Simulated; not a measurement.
# Co3S4O8Te2Se2, PBE: a self-consistent calculation at fixed positions

Program: an electronic-structure code (development build), plane waves with its own PAW datasets. The cell is a stack of two films. It was generated, and needn't be a real material.

## Input

Lengths are in Å, energies in eV and positions fractional. Keys for the starting density, mixing and convergence are left out.

```yaml
crystal:
  lattice:
    - [6.696389, -0.033777, -0.12971]
    - [-2.980066, -5.584667, 0.166162]
    - [-0.169811, -0.167129, 8.673547]
  atoms:
    - { symbol: Co, position: [0.779008, 0.180675, 0.158323] }
    - { symbol: Co, position: [0.975293, 0.651621, 0.217356] }
    - { symbol: Co, position: [0.548498, 0.69122, 0.073636] }
    - { symbol: S, position: [0.534826, 0.369408, 0.200411] }
    - { symbol: S, position: [0.017111, 0.937273, 0.117184] }
    - { symbol: S, position: [0.106741, 0.513987, 0.030743] }
    - { symbol: S, position: [0.448078, 0.849558, 0.268506] }
    - { symbol: O, position: [0.257503, 0.280067, 0.579697] }
    - { symbol: Te, position: [0.287292, 0.634534, 0.587131] }
    - { symbol: O, position: [0.445336, 0.70578, 0.829561] }
    - { symbol: O, position: [0.095411, 0.509818, 0.767739] }
    - { symbol: O, position: [0.266732, 0.926144, 0.570645] }
    - { symbol: O, position: [0.451965, 0.201338, 0.850539] }
    - { symbol: Se, position: [0.697414, 0.833983, 0.870275] }
    - { symbol: Te, position: [0.780412, 0.382904, 0.727215] }
    - { symbol: O, position: [0.024343, 0.494371, 0.428098] }
    - { symbol: O, position: [0.792805, 0.036357, 0.742189] }
    - { symbol: O, position: [0.755284, 0.67117, 0.739151] }
    - { symbol: Se, position: [0.231656, 0.081207, 0.72055] }
kpoints:
  mp_grid: { grid: [3, 3, 2], shift: [0.5, 0.5, 0.5] }
magnetization:
  spin_polarized: false
scf:
  occupations: { method: fermi_dirac }
  lower_state_search: "off"
hamiltonian:
  pseudopotentials: { kind: paw }
  xc: pbe
basis:
  ecutwfc: 420
```

## Result

- Free energy: -48403.4455 eV per cell, -2547.5498 eV per atom (its zero depends on the PAW datasets)
- Energy extrapolated to zero smearing: -48403.2067 eV per cell
- Valence electrons: 187
- k-points at the start of the run: 9
- Spin: not polarised

Electrons near each atom are the smooth valence density's integral over a sphere (radii in Å: Co 1.39, S 1.32, O 0.95, Te 1.40, Se 1.40). The spheres may overlap, only waves up to 11 Å⁻¹ are summed, and the values aren't ionic charges.

| Atom | Electrons |
|---|---|
| Co 1 | 16.20 |
| Co 2 | 17.02 |
| Co 3 | 17.11 |
| S 4 | 5.11 |
| S 5 | 5.56 |
| S 6 | 5.14 |
| S 7 | 5.13 |
| O 8 | 5.80 |
| Te 9 | 14.46 |
| O 10 | 6.03 |
| O 11 | 5.82 |
| O 12 | 5.82 |
| O 13 | 5.70 |
| Se 14 | 18.55 |
| Te 15 | 14.38 |
| O 16 | 5.53 |
| O 17 | 5.95 |
| O 18 | 5.85 |
| Se 19 | 16.70 |

Long-wave Fourier components of the smooth valence density, as its integral over the cell times exp(-iG·r), in electrons:

| h k l | d, Å | Re | Im |
|---|---|---|---|
| 0 0 1 | 8.664 | 20.6 | 25.5 |
| 1 0 0 | 5.923 | -0.54 | 10.1 |
| 0 1 0 | 5.596 | -12.4 | 22.5 |
| 1 -1 0 | 5.560 | -14.9 | 11.0 |
| 1 0 -1 | 4.927 | -25.9 | 48.9 |
| 1 0 1 | 4.853 | 0.22 | 25.2 |
| 1 -1 -1 | 4.798 | 15.3 | -1.04 |
| 0 1 1 | 4.786 | 13.1 | 20.2 |
| 0 1 -1 | 4.620 | -0.83 | 3.79 |
| 1 -1 1 | 4.569 | 13.1 | 30.8 |
| 0 0 2 | 4.332 | -42.1 | -38.1 |
| 1 0 -2 | 3.524 | -7.67 | -15.9 |
| 1 -1 -2 | 3.510 | 12.0 | 18.9 |
| 0 1 2 | 3.492 | -10.2 | 16.2 |

This state isn't known to be the ground state.
